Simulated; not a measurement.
# H2Li2O8Ni, a composed functional: a self-consistent calculation at fixed positions

Program: an electronic-structure code (development build), plane waves with its own PAW datasets. The cell is a known structure type with other elements put in, at an estimated volume. It was generated, and needn't be a real material.

## Input

Lengths are in Å, energies in eV and positions fractional. Keys for the starting density, mixing and convergence are left out.

```yaml
crystal:
  lattice:
    - [4.681179, 0.0, 0.0]
    - [-2.296525, 4.825602, 0.0]
    - [0.143898, 2.085476, 5.164493]
  atoms:
    - { symbol: H, position: [0.2643, 0.5337, 0.6649] }
    - { symbol: H, position: [0.7357, 0.4663, 0.3351] }
    - { symbol: Li, position: [0.027, 0.072, 0.254] }
    - { symbol: Li, position: [0.973, 0.928, 0.746] }
    - { symbol: O, position: [0.9678, 0.2421, 0.9231] }
    - { symbol: O, position: [0.0322, 0.7579, 0.0769] }
    - { symbol: O, position: [0.5136, 0.7499, 0.81] }
    - { symbol: O, position: [0.4864, 0.2501, 0.19] }
    - { symbol: O, position: [0.5482, 0.7218, 0.3299] }
    - { symbol: O, position: [0.4518, 0.2782, 0.6701] }
    - { symbol: O, position: [0.0437, 0.7276, 0.543] }
    - { symbol: O, position: [0.9563, 0.2724, 0.457] }
    - { symbol: Ni, position: [0.5, 0.0, 0.0] }
kpoints:
  mp_grid: { grid: [4, 4, 4], shift: [0.5, 0.5, 0.5] }
magnetization:
  spin_polarized: false
scf:
  occupations: { method: fermi_dirac }
  lower_state_search: "off"
hamiltonian:
  pseudopotentials: { kind: paw }
  xc:
    exchange: { pbe: { weight: 1.0, kappa: 1.061, mu: 0.1623 } }
    correlation: pbe
basis:
  ecutwfc: 420
```

## Result

- Free energy: -10738.6248 eV per cell, -826.0481 eV per atom (its zero depends on the PAW datasets)
- Energy extrapolated to zero smearing: -10738.3464 eV per cell
- Valence electrons: 74
- k-points at the start of the run: 32
- Spin: not polarised

Electrons near each atom are the smooth valence density's integral over a sphere (radii in Å: H 0.66, Li 1.40, O 0.95, Ni 1.38). The spheres may overlap, only waves up to 11 Å⁻¹ are summed, and the values aren't ionic charges.

| Atom | Electrons |
|---|---|
| H 1 | 0.35 |
| H 2 | 0.35 |
| Li 3 | 4.08 |
| Li 4 | 4.08 |
| O 5 | 5.37 |
| O 6 | 5.37 |
| O 7 | 5.32 |
| O 8 | 5.32 |
| O 9 | 5.27 |
| O 10 | 5.27 |
| O 11 | 5.23 |
| O 12 | 5.23 |
| Ni 13 | 18.02 |

Long-wave Fourier components of the smooth valence density, as its integral over the cell times exp(-iG·r), in electrons:

| h k l | d, Å | Re | Im |
|---|---|---|---|
| 0 0 1 | 5.165 | 13.0 | 0.00 |
| 0 1 0 | 4.475 | 15.4 | 0.00 |
| 0 1 1 | 4.263 | 17.5 | 0.00 |
| 1 -1 0 | 4.148 | -11.1 | 0.00 |
| 1 0 0 | 4.146 | -10.9 | 0.00 |
| 1 0 1 | 3.593 | -12.3 | 0.00 |
| 1 -1 -1 | 3.505 | -10.4 | 0.00 |
| 1 -1 1 | 3.018 | -15.7 | 0.00 |
| 1 0 -1 | 2.963 | -14.4 | 0.00 |
| 0 1 -1 | 2.889 | 16.3 | 0.00 |
| 0 1 2 | 2.721 | 8.67 | 0.00 |
| 1 1 1 | 2.626 | -12.4 | 0.00 |
| 1 -2 -1 | 2.592 | -12.0 | 0.00 |
| 0 0 2 | 2.582 | 9.72 | 0.00 |

This state isn't known to be the ground state.
